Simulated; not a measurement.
# P9K3, PBE: a self-consistent calculation at fixed positions

Program: an electronic-structure code (development build), plane waves with its own PAW datasets. The cell is a known structure type with other elements put in, then strained and with its atoms displaced. It was generated, and needn't be a real material.

## Input

Lengths are in Å, energies in eV and positions fractional. Keys for the starting density, mixing and convergence are left out.

```yaml
crystal:
  lattice:
    - [0.012177, 6.26341, 0.010082]
    - [6.249687, 0.012177, 0.014784]
    - [3.113507, 3.12591, -7.376845]
  atoms:
    - { symbol: P, position: [0.399738, 0.699626, 0.229772] }
    - { symbol: P, position: [0.329276, 0.533589, 0.794947] }
    - { symbol: P, position: [0.37349, 0.117772, 0.205392] }
    - { symbol: P, position: [0.874356, 0.554303, 0.830496] }
    - { symbol: P, position: [0.265478, 0.406868, 0.576173] }
    - { symbol: P, position: [0.597298, 0.792465, 0.43273] }
    - { symbol: P, position: [0.194687, 0.975907, 0.57585] }
    - { symbol: P, position: [0.000292, 0.824135, 0.441984] }
    - { symbol: K, position: [0.878884, 0.351822, 0.247907] }
    - { symbol: K, position: [0.57771, 0.081112, 0.765083] }
    - { symbol: K, position: [0.01295, 0.996482, 0.99659] }
    - { symbol: P, position: [0.484373, 0.440694, 0.007399] }
kpoints:
  mp_grid: { grid: [3, 3, 3], shift: [0.0, 0.0, 0.0] }
magnetization:
  spin_polarized: false
scf:
  occupations: { method: fermi_dirac }
  lower_state_search: "off"
hamiltonian:
  pseudopotentials: { kind: paw }
  xc: pbe
basis:
  ecutwfc: 420
```

## Result

- Free energy: -11410.9750 eV per cell, -950.9146 eV per atom (its zero depends on the PAW datasets)
- Energy extrapolated to zero smearing: -11410.8681 eV per cell
- Valence electrons: 72
- k-points at the start of the run: 14
- Spin: not polarised

Electrons near each atom are the smooth valence density's integral over a sphere (radii in Å: P 1.39, K 1.40). The spheres may overlap, only waves up to 11 Å⁻¹ are summed, and the values aren't ionic charges.

| Atom | Electrons |
|---|---|
| P 1 | 4.14 |
| P 2 | 4.39 |
| P 3 | 4.65 |
| P 4 | 4.24 |
| P 5 | 4.18 |
| P 6 | 4.14 |
| P 7 | 4.21 |
| P 8 | 4.27 |
| K 9 | 7.84 |
| K 10 | 7.84 |
| K 11 | 7.84 |
| P 12 | 4.87 |

Long-wave Fourier components of the smooth valence density, as its integral over the cell times exp(-iG·r), in electrons:

| h k l | d, Å | Re | Im |
|---|---|---|---|
| 0 0 1 | 7.389 | 2.57 | 0.10 |
| 1 0 0 | 5.774 | -0.88 | -3.16 |
| 0 1 0 | 5.766 | 3.38 | -2.11 |
| 1 0 1 | 5.760 | 3.05 | -1.57 |
| 0 1 1 | 5.746 | -0.62 | -4.09 |
| 1 1 1 | 4.433 | -6.32 | -3.52 |
| 1 -1 0 | 4.415 | 0.08 | -1.06 |
| 1 0 -1 | 3.878 | 0.08 | 7.09 |
| 0 1 -1 | 3.878 | 0.45 | -7.14 |
| 1 0 2 | 3.866 | 1.35 | -4.03 |
| 0 1 2 | 3.860 | 0.80 | 6.03 |
| 1 1 0 | 3.811 | 3.66 | -0.24 |
| 1 -1 1 | 3.792 | 4.66 | -1.00 |
| 1 1 2 | 3.792 | 8.28 | 1.46 |

This state isn't known to be the ground state.
